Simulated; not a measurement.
# AsHf, r2SCAN: a self-consistent calculation at fixed positions

Program: an electronic-structure code (development build), plane waves with its own PAW datasets. The cell is a known structure type with other elements put in, at an estimated volume. It was generated, and needn't be a real material.

## Input

Lengths are in Å, energies in eV and positions fractional. Keys for the starting density, mixing and convergence are left out.

```yaml
crystal:
  lattice:
    - [0.0, 2.671862, 2.671862]
    - [2.671862, 0.0, 2.671862]
    - [2.671862, 2.671862, 0.0]
  atoms:
    - { symbol: As, position: [0.0, 0.0, 0.0] }
    - { symbol: Hf, position: [0.5, 0.5, 0.5] }
kpoints:
  mp_grid: { grid: [6, 6, 6], shift: [0.0, 0.0, 0.0] }
magnetization:
  spin_polarized: false
scf:
  occupations: { method: fermi_dirac }
  lower_state_search: "off"
hamiltonian:
  pseudopotentials: { kind: paw }
  xc: r2scan
basis:
  ecutwfc: 500
```

## Result

- Free energy: -20599.7426 eV per cell, -10299.8713 eV per atom (its zero depends on the PAW datasets)
- Energy extrapolated to zero smearing: -20599.7218 eV per cell
- Valence electrons: 41
- k-points at the start of the run: 16
- Spin: not polarised

Electrons near each atom are the smooth valence density's integral over a sphere (radii in Å: As 1.40, Hf 1.40). The spheres may overlap, only waves up to 11 Å⁻¹ are summed, and the values aren't ionic charges.

| Atom | Electrons |
|---|---|
| As 1 | 14.62 |
| Hf 2 | 24.03 |

Long-wave Fourier components of the smooth valence density, as the integral over the cell of the density times exp(-iG·r), in electrons:

| h k l | d, Å | Re | Im |
|---|---|---|---|
| 0 0 1 | 3.085 | -7.35 | 0.00 |
| 0 1 0 | 3.085 | -7.35 | 0.00 |
| 1 0 0 | 3.085 | -7.35 | 0.00 |
| 1 1 1 | 3.085 | -7.35 | 0.00 |
| 0 1 1 | 2.672 | 25.3 | 0.00 |
| 1 0 1 | 2.672 | 25.3 | 0.00 |
| 1 1 0 | 2.672 | 25.3 | 0.00 |
| 0 1 -1 | 1.889 | 18.0 | 0.00 |
| 1 0 -1 | 1.889 | 18.0 | 0.00 |
| 1 1 2 | 1.889 | 18.0 | 0.00 |
| 1 2 1 | 1.889 | 18.0 | 0.00 |
| 1 -1 0 | 1.889 | 18.0 | 0.00 |
| 2 1 1 | 1.889 | 18.0 | 0.00 |
| 0 1 2 | 1.611 | -3.44 | 0.00 |

This state isn't known to be the ground state.
